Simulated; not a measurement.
# O8H8Ca4, r2SCAN: a self-consistent calculation at fixed positions

Program: an electronic-structure code (development build), plane waves with its own PAW datasets. The cell is disordered. It was generated, and needn't be a real material.

## Input

Lengths are in Å, energies in eV and positions fractional. Keys for the starting density, mixing and convergence are left out.

```yaml
crystal:
  lattice:
    - [5.101653, 1.257456, 0.300939]
    - [0.610908, 6.078006, 1.162327]
    - [0.60192, -0.419529, 7.957025]
  atoms:
    - { symbol: O, position: [0.633155, 0.045147, 0.073604] }
    - { symbol: O, position: [0.606146, 0.011678, 0.684612] }
    - { symbol: O, position: [0.397244, 0.368114, 0.288576] }
    - { symbol: O, position: [0.250475, 0.463141, 0.541163] }
    - { symbol: O, position: [0.86391, 0.598444, 0.114656] }
    - { symbol: O, position: [0.103481, 0.880122, 0.216608] }
    - { symbol: O, position: [0.221278, 0.160056, 0.141556] }
    - { symbol: O, position: [0.95736, 0.674302, 0.664009] }
    - { symbol: H, position: [0.431043, 0.316903, 0.852696] }
    - { symbol: H, position: [0.55763, 0.315141, 0.635011] }
    - { symbol: H, position: [0.143574, 0.583213, 0.202017] }
    - { symbol: H, position: [0.420208, 0.670796, 0.198387] }
    - { symbol: H, position: [0.271332, 0.063715, 0.712006] }
    - { symbol: H, position: [0.425844, 0.890775, 0.127061] }
    - { symbol: H, position: [0.324545, 0.271327, 0.712237] }
    - { symbol: H, position: [0.633067, 0.801366, 0.000571] }
    - { symbol: Ca, position: [0.98646, 0.181353, 0.46216] }
    - { symbol: Ca, position: [0.892961, 0.315437, 0.881472] }
    - { symbol: Ca, position: [0.647005, 0.803969, 0.397108] }
    - { symbol: Ca, position: [0.245768, 0.724591, 0.905993] }
kpoints:
  mp_grid: { grid: [4, 3, 3], shift: [0.0, 0.0, 0.0] }
magnetization:
  spin_polarized: false
scf:
  occupations: { method: methfessel_paxton, width: 0.0876 }
  lower_state_search: "off"
hamiltonian:
  pseudopotentials: { kind: paw }
  xc: r2scan
basis:
  ecutwfc: 500
```

## Result

- Free energy: -11940.8624 eV per cell, -597.0431 eV per atom (its zero depends on the PAW datasets)
- Energy extrapolated to zero smearing: -11940.8627 eV per cell
- Valence electrons: 96
- k-points at the start of the run: 19
- Spin: not polarised

Electrons near each atom are the smooth valence density's integral over a sphere (radii in Å: O 0.95, H 0.66, Ca 1.40). The spheres may overlap, only waves up to 11 Å⁻¹ are summed, and the values aren't ionic charges.

| Atom | Electrons |
|---|---|
| O 1 | 5.35 |
| O 2 | 5.40 |
| O 3 | 5.33 |
| O 4 | 5.34 |
| O 5 | 5.45 |
| O 6 | 5.40 |
| O 7 | 5.32 |
| O 8 | 5.38 |
| H 9 | 0.60 |
| H 10 | 0.46 |
| H 11 | 0.43 |
| H 12 | 0.48 |
| H 13 | 0.60 |
| H 14 | 0.48 |
| H 15 | 0.46 |
| H 16 | 0.47 |
| Ca 17 | 8.24 |
| Ca 18 | 8.30 |
| Ca 19 | 8.22 |
| Ca 20 | 8.28 |

Long-wave Fourier components of the smooth valence density, as the integral over the cell of the density times exp(-iG·r), in electrons:

| h k l | d, Å | Re | Im |
|---|---|---|---|
| 0 0 1 | 7.888 | 2.13 | -6.07 |
| 0 1 0 | 5.814 | 3.02 | 0.37 |
| 0 1 1 | 4.946 | 1.90 | -2.13 |
| 1 0 0 | 4.937 | 7.59 | -2.91 |
| 1 1 0 | 4.577 | -9.84 | 5.12 |
| 0 1 -1 | 4.453 | 0.17 | 6.56 |
| 1 0 1 | 4.332 | -2.84 | 1.81 |
| 1 1 1 | 4.256 | 1.77 | -3.01 |
| 1 0 -1 | 4.052 | 4.52 | -4.00 |
| 0 0 2 | 3.944 | 0.56 | -4.41 |
| 1 1 -1 | 3.716 | 8.29 | -6.92 |
| 0 1 2 | 3.444 | -0.75 | -7.87 |
| 1 -1 0 | 3.270 | -3.69 | 6.74 |
| 1 1 2 | 3.247 | 12.8 | 9.62 |

This state isn't known to be the ground state.
